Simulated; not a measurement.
# ZrZn5, PBE: a self-consistent calculation at fixed positions

Program: an electronic-structure code (development build), plane waves with its own PAW datasets. The cell is a known structure type with other elements put in, then strained and with its atoms displaced. It was generated, and needn't be a real material.

## Input

Lengths are in Å, energies in eV and positions fractional. Keys for the starting density, mixing and convergence are left out.

```yaml
crystal:
  lattice:
    - [5.262474, 0.035318, 0.015854]
    - [-2.60065, 4.471819, -0.00864]
    - [0.012349, -0.000642, 4.002552]
  atoms:
    - { symbol: Zr, position: [0.01584, 0.022326, 0.004599] }
    - { symbol: Zn, position: [0.312405, 0.674919, 0.016446] }
    - { symbol: Zn, position: [0.627725, 0.296284, 0.981667] }
    - { symbol: Zn, position: [0.453715, 0.971955, 0.510868] }
    - { symbol: Zn, position: [0.502794, 0.491534, 0.503541] }
    - { symbol: Zn, position: [0.011697, 0.523086, 0.535947] }
kpoints:
  mp_grid: { grid: [4, 4, 5], shift: [0.0, 0.5, 0.5] }
magnetization:
  spin_polarized: false
scf:
  occupations: { method: fermi_dirac, width: 0.0294 }
  lower_state_search: "off"
hamiltonian:
  pseudopotentials: { kind: paw }
  xc: pbe
basis:
  ecutwfc: 420
```

## Result

- Free energy: -20779.2291 eV per cell, -3463.2048 eV per atom (its zero depends on the PAW datasets)
- Energy extrapolated to zero smearing: -20779.2264 eV per cell
- Valence electrons: 72
- k-points at the start of the run: 40
- Spin: not polarised

Electrons near each atom are the smooth valence density's integral over a sphere (radii in Å: Zr 1.40, Zn 1.40). The spheres may overlap, only waves up to 11 Å⁻¹ are summed, and the values aren't ionic charges.

| Atom | Electrons |
|---|---|
| Zr 1 | 9.85 |
| Zn 2 | 11.65 |
| Zn 3 | 11.60 |
| Zn 4 | 11.69 |
| Zn 5 | 11.55 |
| Zn 6 | 11.57 |

Long-wave Fourier components of the smooth valence density, as its integral over the cell times exp(-iG·r), in electrons:

| h k l | d, Å | Re | Im |
|---|---|---|---|
| 1 0 0 | 4.567 | -12.1 | -6.42 |
| 1 -1 0 | 4.513 | -13.0 | -3.37 |
| 0 1 0 | 4.489 | -9.18 | 0.81 |
| 0 0 1 | 4.003 | -1.79 | 2.95 |
| 1 0 1 | 3.018 | 3.87 | 1.16 |
| 1 -1 1 | 3.003 | 6.15 | -0.91 |
| 1 0 -1 | 3.002 | 6.29 | -0.13 |
| 0 1 -1 | 2.988 | 6.46 | -2.08 |
| 0 1 1 | 2.987 | 9.10 | -5.15 |
| 1 -1 -1 | 2.986 | 2.64 | 3.79 |
| 2 -1 0 | 2.631 | 11.4 | 7.90 |
| 1 1 0 | 2.617 | 12.6 | 1.49 |
| 1 -2 0 | 2.587 | 11.9 | 4.07 |
| 2 0 0 | 2.283 | 18.5 | -0.27 |

This state isn't known to be the ground state.
